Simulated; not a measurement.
# Li2S2H2, r2SCAN: a self-consistent calculation at fixed positions

Program: an electronic-structure code (development build), plane waves with its own PAW datasets. The cell is strained, with displaced atoms. It was generated, and needn't be a real material.

## Input

Lengths are in Å, energies in eV and positions fractional. Keys for the starting density, mixing and convergence are left out.

```yaml
crystal:
  lattice:
    - [-6.232235, -0.007034, -0.007907]
    - [0.000332, -2.855262, 2.762489]
    - [0.006751, 2.863128, 2.770503]
  atoms:
    - { symbol: Li, position: [0.509143, 0.525342, 0.494287] }
    - { symbol: Li, position: [0.018586, 0.505057, 0.514253] }
    - { symbol: S, position: [0.255098, 0.446771, 0.969042] }
    - { symbol: S, position: [0.754902, 0.953523, 0.473226] }
    - { symbol: H, position: [0.763853, 0.965406, 0.128247] }
    - { symbol: H, position: [0.270812, 0.146418, 0.975308] }
kpoints:
  mp_grid: { grid: [3, 5, 5], shift: [0.5, 0.0, 0.0] }
magnetization:
  spin_polarized: false
scf:
  occupations: { method: fermi_dirac }
  lower_state_search: "off"
hamiltonian:
  pseudopotentials: { kind: paw }
  xc: r2scan
basis:
  ecutwfc: 500
```

## Result

- Free energy: -2258.5009 eV per cell, -376.4168 eV per atom (its zero depends on the PAW datasets)
- Energy extrapolated to zero smearing: -2258.5009 eV per cell
- Valence electrons: 20
- k-points at the start of the run: 38
- Spin: not polarised

Electrons near each atom are the smooth valence density's integral over a sphere (radii in Å: Li 1.40, S 1.32, H 0.66). The spheres may overlap, only waves up to 11 Å⁻¹ are summed, and the values aren't ionic charges.

| Atom | Electrons |
|---|---|
| Li 1 | 2.75 |
| Li 2 | 2.73 |
| S 3 | 5.70 |
| S 4 | 5.51 |
| H 5 | 0.72 |
| H 6 | 0.92 |

Long-wave Fourier components of the smooth valence density, as its integral over the cell times exp(-iG·r), in electrons:

| h k l | d, Å | Re | Im |
|---|---|---|---|
| 1 0 0 | 6.232 | -0.06 | -0.14 |
| 0 0 1 | 3.982 | -3.11 | -0.23 |
| 0 1 0 | 3.971 | -3.14 | -0.23 |
| 1 0 -1 | 3.361 | -2.02 | -6.57 |
| 1 0 1 | 3.350 | 1.57 | -6.22 |
| 1 -1 0 | 3.349 | 2.87 | 6.53 |
| 1 1 0 | 3.348 | -2.51 | 6.29 |
| 2 0 0 | 3.116 | -3.03 | -0.04 |
| 0 1 -1 | 2.859 | -0.85 | -0.94 |
| 0 1 1 | 2.767 | 0.37 | -3.47 |
| 1 1 -1 | 2.601 | -0.96 | 0.43 |
| 1 -1 1 | 2.596 | 0.99 | -0.62 |
| 1 -1 -1 | 2.531 | 0.18 | -0.13 |
| 1 1 1 | 2.526 | -0.22 | -0.08 |

This state isn't known to be the ground state.
